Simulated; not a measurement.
# Te8Cu4Ag4Pd, PBE: a self-consistent calculation at fixed positions

Program: an electronic-structure code (development build), plane waves with its own PAW datasets. The cell is a crystal's, with a point defect. It was generated, and needn't be a real material.

## Input

Lengths are in Å, energies in eV and positions fractional. Keys for the starting density, mixing and convergence are left out.

```yaml
crystal:
  lattice:
    - [6.29131, -0.06811, 0.005823]
    - [-0.088412, 8.172263, -0.056698]
    - [0.006416, -0.048123, 7.029341]
  atoms:
    - { symbol: Te, position: [0.25368, 0.256404, 0.800939] }
    - { symbol: Te, position: [0.28042, 0.759605, 0.758015] }
    - { symbol: Te, position: [0.734911, 0.270605, 0.782881] }
    - { symbol: Te, position: [0.764868, 0.733962, 0.767706] }
    - { symbol: Cu, position: [0.258777, 0.989806, 0.547865], spin: 1.0 }
    - { symbol: Cu, position: [0.220477, 0.494713, 0.538328], spin: 1.0 }
    - { symbol: Cu, position: [0.743065, 0.012544, 0.550013], spin: 1.0 }
    - { symbol: Cu, position: [0.762706, 0.481999, 0.538265], spin: 1.0 }
    - { symbol: Ag, position: [0.009608, 0.254367, 0.466254] }
    - { symbol: Ag, position: [0.031154, 0.740781, 0.476008] }
    - { symbol: Ag, position: [0.491697, 0.245136, 0.474583] }
    - { symbol: Ag, position: [0.473915, 0.7818, 0.477462] }
    - { symbol: Te, position: [0.032599, 0.989363, 0.243336] }
    - { symbol: Te, position: [0.984477, 0.524843, 0.223715] }
    - { symbol: Te, position: [0.522955, 0.990161, 0.200277] }
    - { symbol: Te, position: [0.477323, 0.491958, 0.226042] }
    - { symbol: Pd, position: [0.223307, 0.765925, 0.163153], spin: 1.0 }
kpoints:
  mp_grid: { grid: [3, 3, 3], shift: [0.0, 0.5, 0.5] }
magnetization:
  spin_polarized: true
scf:
  occupations: { method: fermi_dirac, width: 0.0184 }
hamiltonian:
  pseudopotentials: { kind: paw }
  xc: pbe
basis:
  ecutwfc: 420
```

## Result

- Free energy: -119668.5659 eV per cell, -7039.3274 eV per atom (its zero depends on the PAW datasets)
- Energy extrapolated to zero smearing: -119668.5617 eV per cell
- Valence electrons: 298
- k-points at the start of the run: 14
- Spin: collinear, with every site's spin moment under 0.01 μB

Electrons near each atom are the smooth valence density's integral over a sphere (radii in Å: Te 1.40, Cu 1.40, Ag 1.40, Pd 1.40). The spheres may overlap, only waves up to 11 Å⁻¹ are summed, and the values aren't ionic charges.

| Atom | Electrons |
|---|---|
| Te 1 | 14.07 |
| Te 2 | 14.48 |
| Te 3 | 14.18 |
| Te 4 | 14.17 |
| Cu 5 | 19.09 |
| Cu 6 | 18.84 |
| Cu 7 | 18.61 |
| Cu 8 | 18.81 |
| Ag 9 | 18.37 |
| Ag 10 | 18.75 |
| Ag 11 | 18.40 |
| Ag 12 | 18.72 |
| Te 13 | 14.46 |
| Te 14 | 14.33 |
| Te 15 | 14.16 |
| Te 16 | 14.13 |
| Pd 17 | 17.87 |

Long-wave Fourier components of the smooth valence density, as its integral over the cell times exp(-iG·r), in electrons:

| h k l | d, Å | Re | Im |
|---|---|---|---|
| 0 1 0 | 8.170 | 1.34 | 16.9 |
| 0 0 1 | 7.029 | -110 | -6.24 |
| 1 0 0 | 6.290 | 2.46 | -25.0 |
| 0 1 -1 | 5.365 | -15.8 | 8.53 |
| 0 1 1 | 5.293 | 13.5 | 4.77 |
| 1 -1 0 | 5.037 | -33.2 | -10.8 |
| 1 1 0 | 4.933 | 10.9 | 0.08 |
| 1 0 1 | 4.691 | -20.4 | -6.27 |
| 1 0 -1 | 4.684 | 11.2 | 4.97 |
| 1 -1 1 | 4.113 | 6.82 | 7.59 |
| 0 2 0 | 4.085 | -8.14 | 14.7 |
| 1 -1 -1 | 4.075 | 11.8 | -11.0 |
| 1 1 -1 | 4.051 | 0.33 | 14.1 |
| 1 1 1 | 4.024 | 10.1 | -10.8 |

This state isn't known to be the ground state.
